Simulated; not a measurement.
# PY, a composed functional: a self-consistent calculation at fixed positions

Program: an electronic-structure code (development build), plane waves with its own PAW datasets. The cell is a known structure type with other elements put in, at an estimated volume, with no exact symmetry. It was generated, and needn't be a real material.

## Input

Lengths are in Å, energies in eV and positions fractional. Keys for the starting density, mixing and convergence are left out.

```yaml
crystal:
  lattice:
    - [-0.00614078, 2.82932841, 2.84249204]
    - [2.82650679, -0.00077899, 2.83713025]
    - [2.83174468, 2.82920453, -0.00601689]
  atoms:
    - { symbol: P, position: [0.939069, 0.021399, 0.91146] }
    - { symbol: "Y", position: [0.492394, 0.443054, 0.526688] }
kpoints:
  mp_grid: { grid: [6, 6, 6], shift: [0.5, 0.0, 0.5] }
magnetization:
  spin_polarized: false
scf:
  occupations: { method: fermi_dirac }
  lower_state_search: "off"
hamiltonian:
  pseudopotentials: { kind: paw }
  xc: { exchange: { pbe: 0.68, rpw86: 0.32 }, correlation: pbesol }
basis:
  ecutwfc: 420
```

## Result

- Free energy: -4633.1397 eV per cell, -2316.5698 eV per atom (its zero depends on the PAW datasets)
- Energy extrapolated to zero smearing: -4633.1383 eV per cell
- Valence electrons: 16
- k-points at the start of the run: 108
- Spin: not polarised

Electrons near each atom are the smooth valence density's integral over a sphere (radii in Å: P 1.39, Y 1.40). The spheres may overlap, only waves up to 11 Å⁻¹ are summed, and the values aren't ionic charges.

| Atom | Electrons |
|---|---|
| P 1 | 4.79 |
| Y 2 | 9.03 |

Long-wave Fourier components of the smooth valence density, as its integral over the cell times exp(-iG·r), in electrons:

| h k l | d, Å | Re | Im |
|---|---|---|---|
| 1 0 0 | 3.278 | -3.69 | 0.58 |
| 0 0 1 | 3.278 | -3.80 | 2.21 |
| 0 1 0 | 3.270 | -3.18 | -2.35 |
| 1 1 1 | 3.268 | -4.07 | 0.29 |
| 1 1 0 | 2.843 | 6.19 | 2.36 |
| 0 1 1 | 2.832 | 6.36 | 1.63 |
| 1 0 1 | 2.830 | 5.72 | 0.79 |
| 1 0 -1 | 2.010 | 3.15 | 0.56 |
| 0 1 -1 | 2.006 | 2.69 | 1.20 |
| 2 1 1 | 2.005 | 2.80 | 1.09 |
| 1 2 1 | 2.002 | 2.62 | 1.81 |
| 1 -1 0 | 2.002 | 2.92 | -0.69 |
| 1 1 2 | 2.001 | 2.87 | 0.51 |
| 1 1 -1 | 1.715 | -1.75 | -1.11 |

This state isn't known to be the ground state.
